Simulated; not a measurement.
# Rb5Au2O2, a composed functional: a self-consistent calculation at fixed positions

Program: an electronic-structure code (development build), plane waves with its own PAW datasets. The cell is a crystal's, with a point defect. It was generated, and needn't be a real material.

## Input

Lengths are in Å, energies in eV and positions fractional. Keys for the starting density, mixing and convergence are left out.

```yaml
crystal:
  lattice:
    - [11.153457, -0.127228, 0.045563]
    - [-0.063614, 5.532247, -0.047336]
    - [0.022781, -0.047336, 5.80962]
  atoms:
    - { symbol: Rb, position: [0.757463, 0.480639, 0.967706] }
    - { symbol: Rb, position: [0.987677, 0.51184, 0.432635] }
    - { symbol: Rb, position: [0.497294, 0.480507, 0.504446] }
    - { symbol: Rb, position: [0.259402, 0.072866, 0.461032] }
    - { symbol: Rb, position: [0.723802, 0.019947, 0.502482] }
    - { symbol: Au, position: [0.009949, 0.007417, 0.002843] }
    - { symbol: Au, position: [0.520013, 0.042175, 0.04705] }
    - { symbol: O, position: [0.254056, 0.542854, 0.47739] }
    - { symbol: O, position: [0.741407, 0.51355, 0.472564] }
kpoints:
  mp_grid: { grid: [2, 3, 3], shift: [0.0, 0.5, 0.0] }
magnetization:
  spin_polarized: false
scf:
  occupations: { method: fermi_dirac }
  lower_state_search: "off"
hamiltonian:
  pseudopotentials: { kind: paw }
  xc: { exchange: r2scan, correlation: pbe }
basis:
  ecutwfc: 500
```

## Result

- Free energy: -43847.1692 eV per cell, -4871.9077 eV per atom (its zero depends on the PAW datasets)
- Energy extrapolated to zero smearing: -43847.0353 eV per cell
- Valence electrons: 95
- k-points at the start of the run: 10
- Spin: not polarised

Electrons near each atom are the smooth valence density's integral over a sphere (radii in Å: Rb 1.40, Au 1.40, O 0.95). The spheres may overlap, only waves up to 11 Å⁻¹ are summed, and the values aren't ionic charges.

| Atom | Electrons |
|---|---|
| Rb 1 | 7.48 |
| Rb 2 | 7.47 |
| Rb 3 | 7.49 |
| Rb 4 | 7.49 |
| Rb 5 | 7.49 |
| Au 6 | 17.77 |
| Au 7 | 17.79 |
| O 8 | 5.44 |
| O 9 | 5.54 |

Long-wave Fourier components of the smooth valence density, as its integral over the cell times exp(-iG·r), in electrons:

| h k l | d, Å | Re | Im |
|---|---|---|---|
| 1 0 0 | 11.151 | -1.84 | 9.84 |
| 0 0 1 | 5.809 | 0.89 | -9.97 |
| 2 0 0 | 5.575 | 14.0 | -6.04 |
| 0 1 0 | 5.531 | 13.3 | -8.02 |
| 1 0 1 | 5.168 | 1.61 | 8.59 |
| 1 0 -1 | 5.136 | 5.63 | 5.09 |
| 1 -1 0 | 5.000 | -0.86 | -10.4 |
| 1 1 0 | 4.910 | -0.32 | -0.55 |
| 0 1 -1 | 4.039 | 34.5 | -0.66 |
| 2 0 1 | 4.038 | 32.6 | -8.93 |
| 2 0 -1 | 4.007 | 33.9 | 0.45 |
| 0 1 1 | 3.973 | 32.0 | -6.26 |
| 2 -1 0 | 3.972 | 23.8 | -4.88 |
| 2 1 0 | 3.882 | 21.6 | -10.4 |

This state isn't known to be the ground state.
